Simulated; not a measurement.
# Ge4Zr6Ga6, a composed functional: a self-consistent calculation at fixed positions

Program: an electronic-structure code (development build), plane waves with its own PAW datasets. The cell is a known structure type with other elements put in, at an estimated volume. It was generated, and needn't be a real material.

## Input

Lengths are in Å, energies in eV and positions fractional. Keys for the starting density, mixing and convergence are left out.

```yaml
crystal:
  lattice:
    - [8.093925, 0.0, 0.0]
    - [-4.046963, 7.009549, 0.0]
    - [0.0, 0.0, 5.629318]
  atoms:
    - { symbol: Ge, position: [0.3333, 0.6667, 0.0] }
    - { symbol: Ge, position: [0.6666, 0.3333, 0.5] }
    - { symbol: Ge, position: [0.6667, 0.3333, 0.0] }
    - { symbol: Ge, position: [0.3334, 0.6667, 0.5] }
    - { symbol: Zr, position: [0.239, 0.0, 0.25] }
    - { symbol: Zr, position: [0.239, 0.239, 0.75] }
    - { symbol: Zr, position: [0.0, 0.239, 0.25] }
    - { symbol: Zr, position: [0.761, 0.0, 0.75] }
    - { symbol: Zr, position: [0.761, 0.761, 0.25] }
    - { symbol: Zr, position: [0.0, 0.761, 0.75] }
    - { symbol: Ga, position: [0.61, 0.0, 0.25] }
    - { symbol: Ga, position: [0.61, 0.61, 0.75] }
    - { symbol: Ga, position: [0.0, 0.61, 0.25] }
    - { symbol: Ga, position: [0.39, 0.0, 0.75] }
    - { symbol: Ga, position: [0.39, 0.39, 0.25] }
    - { symbol: Ga, position: [0.0, 0.39, 0.75] }
kpoints:
  mp_grid: { grid: [3, 3, 3], shift: [0.0, 0.0, 0.5] }
magnetization:
  spin_polarized: false
scf:
  occupations: { method: methfessel_paxton, width: 0.014 }
  lower_state_search: "off"
hamiltonian:
  pseudopotentials: { kind: paw }
  xc:
    exchange: { pbe: { weight: 1.0, kappa: 1.181, mu: 0.1587 } }
    correlation: pbe
basis:
  ecutwfc: 420
```

## Result

- Free energy: -64494.3437 eV per cell, -4030.8965 eV per atom (its zero depends on the PAW datasets)
- Energy extrapolated to zero smearing: -64494.3430 eV per cell
- Valence electrons: 206
- k-points at the start of the run: 10
- Spin: not polarised

Electrons near each atom are the smooth valence density's integral over a sphere (radii in Å: Ge 1.40, Zr 1.40, Ga 1.40). The spheres may overlap, only waves up to 11 Å⁻¹ are summed, and the values aren't ionic charges.

| Atom | Electrons |
|---|---|
| Ge 1 | 12.71 |
| Ge 2 | 12.71 |
| Ge 3 | 12.71 |
| Ge 4 | 12.71 |
| Zr 5 | 9.90 |
| Zr 6 | 9.90 |
| Zr 7 | 9.90 |
| Zr 8 | 9.90 |
| Zr 9 | 9.90 |
| Zr 10 | 9.90 |
| Ga 11 | 12.13 |
| Ga 12 | 12.12 |
| Ga 13 | 12.12 |
| Ga 14 | 12.13 |
| Ga 15 | 12.12 |
| Ga 16 | 12.12 |

Long-wave Fourier components of the smooth valence density, as its integral over the cell times exp(-iG·r), in electrons:

| h k l | d, Å | Re | Im |
|---|---|---|---|
| 0 1 0 | 7.010 | -15.1 | 0.00 |
| 1 -1 0 | 7.010 | -15.2 | 0.00 |
| 1 0 0 | 7.010 | -15.2 | 0.00 |
| 1 1 0 | 4.047 | 2.88 | 0.00 |
| 1 -2 0 | 4.047 | 2.88 | 0.00 |
| 2 -1 0 | 4.047 | 2.88 | 0.00 |
| 0 2 0 | 3.505 | -7.38 | 0.00 |
| 2 -2 0 | 3.505 | -7.36 | 0.00 |
| 2 0 0 | 3.505 | -7.36 | 0.00 |
| 1 -2 1 | 3.286 | 19.0 | 0.00 |
| 1 -2 -1 | 3.286 | -19.0 | 0.00 |
| 1 1 1 | 3.286 | 19.0 | 0.00 |
| 1 1 -1 | 3.286 | -19.0 | 0.00 |
| 2 -1 1 | 3.286 | -19.0 | 0.00 |

This state isn't known to be the ground state.
